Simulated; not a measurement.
# Ag2Bi2Se4, PBE: a self-consistent calculation at fixed positions

Program: an electronic-structure code (development build), plane waves with its own PAW datasets. The cell is strained, with displaced atoms. It was generated, and needn't be a real material. It carries a charge of +1 e.

## Input

Lengths are in Å, energies in eV and positions fractional. Keys for the starting density, mixing and convergence are left out.

```yaml
crystal:
  lattice:
    - [2.477874, -5.87253, -3.625943]
    - [0.003526, 2.189386, -3.577733]
    - [7.06941, 0.010865, -0.0003]
  atoms:
    - { symbol: Ag, position: [0.942879, 0.950955, 0.012341] }
    - { symbol: Ag, position: [0.522687, 0.480515, 0.963753] }
    - { symbol: Bi, position: [0.987478, 0.499718, 0.546421] }
    - { symbol: Bi, position: [0.486235, 0.963332, 0.486384] }
    - { symbol: Se, position: [0.217776, 0.466568, 0.783657] }
    - { symbol: Se, position: [0.771376, 0.946423, 0.748645] }
    - { symbol: Se, position: [0.246115, 0.96343, 0.247806] }
    - { symbol: Se, position: [0.767197, 0.450699, 0.232491] }
kpoints:
  mp_grid: { grid: [3, 4, 3], shift: [0.5, 0.0, 0.5] }
magnetization:
  spin_polarized: false
scf:
  occupations: { method: fermi_dirac, width: 0.1272 }
  lower_state_search: "off"
hamiltonian:
  pseudopotentials: { kind: paw }
  xc: pbe
total_charge: 1
basis:
  ecutwfc: 420
```

## Result

- Free energy: -61861.5668 eV per cell, -7732.6959 eV per atom (its zero depends on the PAW datasets)
- Energy extrapolated to zero smearing: -61861.4621 eV per cell
- Valence electrons: 131
- k-points at the start of the run: 19
- Spin: not polarised

Electrons near each atom are the smooth valence density's integral over a sphere (radii in Å: Ag 1.40, Bi 1.40, Se 1.40). The spheres may overlap, only waves up to 11 Å⁻¹ are summed, and the values aren't ionic charges.

| Atom | Electrons |
|---|---|
| Ag 1 | 17.95 |
| Ag 2 | 17.78 |
| Bi 3 | 12.68 |
| Bi 4 | 12.53 |
| Se 5 | 14.83 |
| Se 6 | 15.06 |
| Se 7 | 14.79 |
| Se 8 | 14.87 |

Long-wave Fourier components of the smooth valence density, as the integral over the cell of the density times exp(-iG·r), in electrons:

| h k l | d, Å | Re | Im |
|---|---|---|---|
| 1 0 0 | 6.905 | 5.95 | 8.53 |
| 0 0 1 | 6.657 | 13.9 | 4.84 |
| 1 0 1 | 5.883 | -0.41 | 9.07 |
| 0 1 0 | 4.194 | -1.05 | 5.68 |
| 1 0 -1 | 4.145 | 1.51 | 4.09 |
| 2 0 1 | 3.600 | 7.06 | 7.06 |
| 1 1 0 | 3.591 | 5.41 | 4.17 |
| 1 -1 0 | 3.579 | 7.59 | -2.33 |
| 0 1 1 | 3.549 | -5.53 | -8.34 |
| 0 1 -1 | 3.548 | -2.44 | 7.59 |
| 1 0 2 | 3.493 | 1.49 | -8.20 |
| 2 0 0 | 3.452 | -4.29 | 8.57 |
| 1 1 1 | 3.421 | -3.81 | 0.56 |
| 1 -1 1 | 3.410 | 0.27 | 10.3 |

This state isn't known to be the ground state.
